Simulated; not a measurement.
# Rb3F6Tl, CAM-B3LYP: a self-consistent calculation at fixed positions

Program: an electronic-structure code (development build), plane waves with its own PAW datasets. The cell is strained, with displaced atoms. It was generated, and needn't be a real material.

## Input

Lengths are in Å, energies in eV and positions fractional. Keys for the starting density, mixing and convergence are left out.

```yaml
crystal:
  lattice:
    - [-0.032875, 6.420956, -0.003098]
    - [6.365919, -0.032875, 0.014848]
    - [3.155801, 3.196278, -4.58432]
  atoms:
    - { symbol: Rb, position: [0.500507, 0.526059, 0.986791] }
    - { symbol: F, position: [0.20214, 0.197848, 0.613724] }
    - { symbol: F, position: [0.792781, 0.793749, 0.410211] }
    - { symbol: Rb, position: [0.732438, 0.207917, 0.533341] }
    - { symbol: Rb, position: [0.248032, 0.748439, 0.467725] }
    - { symbol: F, position: [0.042479, 0.328658, 0.942992] }
    - { symbol: F, position: [0.286119, 0.983866, 0.005514] }
    - { symbol: F, position: [0.000234, 0.699145, 0.980103] }
    - { symbol: F, position: [0.712132, 0.019177, 0.016673] }
    - { symbol: Tl, position: [0.000604, 0.008389, 0.011863] }
kpoints:
  mp_grid: { grid: [2, 2, 3], shift: [0, 0, 0] }
magnetization:
  spin_polarized: false
scf:
  occupations: { method: fermi_dirac, width: 0.0492 }
hamiltonian:
  pseudopotentials: { kind: paw }
  xc: cam_b3lyp
basis:
  ecutwfc: 420
```

## Result

The hybrid ran on the mesh above. Its free energy and density were then corrected to a 4×4×4 mesh, by adding the change that a BLYP run showed between the two meshes.

- Free energy: -26188.1244 eV per cell, -2618.8124 eV per atom (its zero depends on the PAW datasets)
- Valence electrons: 82
- k-points at the start of the run: 8
- Spin: not polarised

Electrons near each atom are the smooth valence density's integral over a sphere (radii in Å: Rb 1.40, F 0.96, Tl 1.40). The spheres may overlap, only waves up to 11 Å⁻¹ are summed, and the values aren't ionic charges.

| Atom | Electrons |
|---|---|
| Rb 1 | 7.44 |
| F 2 | 6.88 |
| F 3 | 6.87 |
| Rb 4 | 7.47 |
| Rb 5 | 7.52 |
| F 6 | 6.88 |
| F 7 | 6.91 |
| F 8 | 6.77 |
| F 9 | 6.88 |
| Tl 10 | 13.35 |

Long-wave Fourier components of the smooth valence density, as its integral over the cell times exp(-iG·r), in electrons:

| h k l | d, Å | Re | Im |
|---|---|---|---|
| 1 0 1 | 5.264 | 16.7 | -0.03 |
| 1 0 0 | 5.259 | 16.6 | -1.83 |
| 0 1 0 | 5.242 | 17.0 | 1.30 |
| 0 1 1 | 5.220 | 18.1 | -2.42 |
| 0 0 1 | 4.590 | 18.6 | 2.82 |
| 1 -1 0 | 4.544 | 8.14 | 2.29 |
| 1 1 1 | 4.497 | 9.67 | -4.49 |
| 1 -1 1 | 3.236 | 3.54 | 0.33 |
| 1 -1 -1 | 3.223 | 5.45 | 0.13 |
| 1 1 0 | 3.217 | 3.74 | 1.54 |
| 2 0 1 | 3.210 | 33.4 | 0.62 |
| 1 1 2 | 3.208 | 7.52 | 0.36 |
| 0 2 1 | 3.183 | 34.1 | -1.81 |
| 1 0 2 | 2.763 | 4.71 | 3.55 |

This state isn't known to be the ground state.
